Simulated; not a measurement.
# WOCl, PBE: a self-consistent calculation at fixed positions

Program: an electronic-structure code (development build), plane waves with its own PAW datasets. The system is an isolated atom, molecule or cluster in a periodic box.

## Input

Lengths are in Å, energies in eV and positions fractional. Keys for the starting density, mixing and convergence are left out.

```yaml
crystal:
  lattice:
    - [14.878335, 0.0, 0.0]
    - [0.0, 14.878335, 0.0]
    - [0.0, 0.0, 14.878335]
  atoms:
    - { symbol: W, position: [0.5, 0.5, 0.5] }
    - { symbol: O, position: [0.5, 0.5, 0.627951823] }
    - { symbol: Cl, position: [0.5, 0.5, 0.338475098] }
kpoints:
  mp_grid: { grid: [1, 1, 1], shift: [0.0, 0.0, 0.0] }
magnetization:
  spin_polarized: false
scf:
  occupations: { method: fermi_dirac, width: 0.0261 }
  lower_state_search: "off"
hamiltonian:
  pseudopotentials: { kind: paw }
  xc: pbe
basis:
  ecutwfc: 420
```

## Result

- Free energy: -12026.1846 eV per cell, -4008.7282 eV per atom (its zero depends on the PAW datasets)
- Energy extrapolated to zero smearing: -12026.1457 eV per cell
- Valence electrons: 27
- k-points at the start of the run: 1
- Spin: not polarised

Electrons near each atom are the smooth valence density's integral over a sphere (radii in Å: W 1.40, O 0.95, Cl 1.28). The spheres may overlap, only waves up to 11 Å⁻¹ are summed, and the values aren't ionic charges.

| Atom | Electrons |
|---|---|
| W 1 | 12.02 |
| O 2 | 5.45 |
| Cl 3 | 6.16 |

Long-wave Fourier components of the smooth valence density, as its integral over the cell times exp(-iG·r), in electrons:

| h k l | d, Å | Re | Im |
|---|---|---|---|
| 0 0 1 | 14.878 | -21.1 | -1.41 |
| 0 1 0 | 14.878 | -26.3 | 0.00 |
| 1 0 0 | 14.878 | -26.3 | 0.00 |
| 0 1 1 | 10.521 | 20.5 | 1.30 |
| 0 1 -1 | 10.521 | 20.5 | -1.30 |
| 1 0 1 | 10.521 | 20.5 | 1.30 |
| 1 0 -1 | 10.521 | 20.5 | -1.30 |
| 1 1 0 | 10.521 | 25.6 | 0.00 |
| 1 -1 0 | 10.521 | 25.6 | 0.00 |
| 1 1 1 | 8.590 | -20.0 | -1.20 |
| 1 1 -1 | 8.590 | -20.0 | 1.20 |
| 1 -1 1 | 8.590 | -20.0 | -1.20 |
| 1 -1 -1 | 8.590 | -20.0 | 1.20 |
| 0 0 2 | 7.439 | 8.96 | -0.21 |

This state isn't known to be the ground state.
